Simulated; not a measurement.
# Te2OsSc6, r2SCAN: a self-consistent calculation at fixed positions

Program: an electronic-structure code (development build), plane waves with its own PAW datasets. The cell is strained, with displaced atoms. It was generated, and needn't be a real material.

## Input

Lengths are in Å, energies in eV and positions fractional. Keys for the starting density, mixing and convergence are left out.

```yaml
crystal:
  lattice:
    - [7.780635, 0.044224, -0.018016]
    - [-3.852018, 6.666582, -0.033187]
    - [-0.009127, -0.024684, 4.010485]
  atoms:
    - { symbol: Te, position: [0.331519, 0.660188, 0.992663] }
    - { symbol: Te, position: [0.660655, 0.339003, 0.018414] }
    - { symbol: Os, position: [0.97104, 0.99814, 0.508554] }
    - { symbol: Sc, position: [0.594816, 0.988834, 0.527759] }
    - { symbol: Sc, position: [0.406894, 0.395855, 0.491418] }
    - { symbol: Sc, position: [0.981813, 0.623528, 0.504236] }
    - { symbol: Sc, position: [0.222634, 0.993152, 0.004756] }
    - { symbol: Sc, position: [0.770397, 0.748584, 0.981681] }
    - { symbol: Sc, position: [0.002414, 0.233668, 0.991144] }
kpoints:
  mp_grid: { grid: [3, 3, 5], shift: [0.0, 0.5, 0.5] }
magnetization:
  spin_polarized: false
scf:
  occupations: { method: fermi_dirac, width: 0.0719 }
  lower_state_search: "off"
hamiltonian:
  pseudopotentials: { kind: paw }
  xc: r2scan
basis:
  ecutwfc: 500
```

## Result

- Free energy: -38237.5687 eV per cell, -4248.6187 eV per atom (its zero depends on the PAW datasets)
- Energy extrapolated to zero smearing: -38237.5027 eV per cell
- Valence electrons: 114
- k-points at the start of the run: 23
- Spin: not polarised

Electrons near each atom are the smooth valence density's integral over a sphere (radii in Å: Te 1.40, Os 1.40, Sc 1.40). The spheres may overlap, only waves up to 11 Å⁻¹ are summed, and the values aren't ionic charges.

| Atom | Electrons |
|---|---|
| Te 1 | 14.24 |
| Te 2 | 14.28 |
| Os 3 | 14.95 |
| Sc 4 | 9.39 |
| Sc 5 | 9.41 |
| Sc 6 | 9.45 |
| Sc 7 | 9.54 |
| Sc 8 | 9.71 |
| Sc 9 | 9.63 |

Long-wave Fourier components of the smooth valence density, as the integral over the cell of the density times exp(-iG·r), in electrons:

| h k l | d, Å | Re | Im |
|---|---|---|---|
| 1 0 0 | 6.759 | 5.80 | 3.34 |
| 1 -1 0 | 6.692 | 9.25 | -1.38 |
| 0 1 0 | 6.688 | 4.95 | 2.16 |
| 0 0 1 | 4.010 | 11.5 | 2.08 |
| 2 -1 0 | 3.890 | 20.7 | 0.23 |
| 1 1 0 | 3.888 | 18.5 | 4.39 |
| 1 -2 0 | 3.850 | 13.8 | 6.49 |
| 1 0 -1 | 3.464 | -6.64 | -4.07 |
| 0 1 -1 | 3.458 | -7.95 | -3.09 |
| 1 -1 1 | 3.443 | -11.0 | -0.98 |
| 1 -1 -1 | 3.436 | -5.49 | -1.45 |
| 1 0 1 | 3.433 | -7.70 | -2.18 |
| 0 1 1 | 3.421 | -12.5 | 1.29 |
| 2 0 0 | 3.379 | 5.22 | 3.94 |

This state isn't known to be the ground state.
